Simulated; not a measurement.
# Co4Sm2B4, PBE: a self-consistent calculation at fixed positions

Program: an electronic-structure code (development build), plane waves with its own PAW datasets. The cell matches entry 1511006 of the Crystallography Open Database, at 0.979 times its volume per atom.

## Input

Lengths are in Å, energies in eV and positions fractional. Keys for the starting density, mixing and convergence are left out.

```yaml
crystal:
  lattice:
    - [0.0, 3.53768767, 0.0]
    - [1.76884384, -1.76884384, 4.7807932]
    - [-3.53768767, 0.0, 9.56158639]
  symmetry: { detect: false, time_reversal: true }
  atoms:
    - { symbol: Co, position: [0.125, 0.25, 0.625], spin: 3.0 }
    - { symbol: Co, position: [0.625, 0.25, 0.125], spin: 3.0 }
    - { symbol: Co, position: [0.375, 0.75, 0.875], spin: 3.0 }
    - { symbol: Co, position: [0.875, 0.75, 0.375], spin: 3.0 }
    - { symbol: Sm, position: [0.0, 0.0, 0.0], spin: 5.0 }
    - { symbol: Sm, position: [0.5, 0.0, 0.5], spin: 5.0 }
    - { symbol: B, position: [0.1875, 0.375, 0.1875] }
    - { symbol: B, position: [0.6875, 0.375, 0.6875] }
    - { symbol: B, position: [0.3125, 0.625, 0.3125] }
    - { symbol: B, position: [0.8125, 0.625, 0.8125] }
kpoints:
  mp_grid: { grid: [6, 5, 3], shift: [0.5, 0.5, 0.0] }
magnetization:
  spin_polarized: true
scf:
  occupations: { method: fermi_dirac }
  lower_state_search: "off"
hamiltonian:
  pseudopotentials: { kind: paw }
  xc: pbe
basis:
  ecutwfc: 420
```

## Result

- Free energy: -37620.3405 eV per cell, -3762.0340 eV per atom (its zero depends on the PAW datasets)
- Energy extrapolated to zero smearing: -37620.0474 eV per cell
- Valence electrons: 112
- k-points at the start of the run: 45
- Spin: collinear
- Total spin moment of the cell: about 10.7 μB

Electrons near each atom are the smooth valence density's integral over a sphere (radii in Å: Co 1.39, Sm 1.40, B 1.15). The spheres may overlap, only waves up to 11 Å⁻¹ are summed, and the values aren't ionic charges. The spin moments are the program's own, from other spheres that don't overlap.

| Atom | Electrons | Spin moment, μB |
|---|---|---|
| Co 1 | 17.22 | -0.09 |
| Co 2 | 17.22 | -0.09 |
| Co 3 | 17.22 | -0.09 |
| Co 4 | 17.22 | -0.09 |
| Sm 5 | 13.83 | 5.28 |
| Sm 6 | 13.83 | 5.28 |
| B 7 | 2.82 | 0.00 |
| B 8 | 2.82 | 0.00 |
| B 9 | 2.82 | 0.00 |
| B 10 | 2.82 | 0.00 |

Long-wave Fourier components of the smooth valence density, as its integral over the cell times exp(-iG·r), in electrons:

| h k l | d, Å | Re | Im |
|---|---|---|---|
| 0 1 2 | 4.781 | -35.5 | 0.00 |
| 0 1 0 | 3.318 | 14.6 | 0.00 |
| 0 0 2 | 3.318 | 14.6 | 0.00 |
| 1 -1 -1 | 3.318 | 14.6 | 0.00 |
| 1 0 1 | 3.318 | 14.6 | 0.00 |
| 1 -1 1 | 2.502 | -27.2 | 0.00 |
| 1 0 -1 | 2.502 | -27.2 | 0.00 |
| 0 2 4 | 2.390 | 53.6 | 0.00 |
| 0 2 2 | 2.368 | 15.6 | 0.00 |
| 1 -2 -3 | 2.368 | 15.6 | 0.00 |
| 1 1 3 | 2.368 | 15.6 | 0.00 |
| 0 1 4 | 2.368 | 15.6 | 0.00 |
| 1 -2 -1 | 2.216 | 53.5 | 0.00 |
| 1 1 1 | 2.216 | 53.5 | 0.00 |

This state isn't known to be the ground state. An open f shell has many self-consistent states, and a run often ends in a higher one.
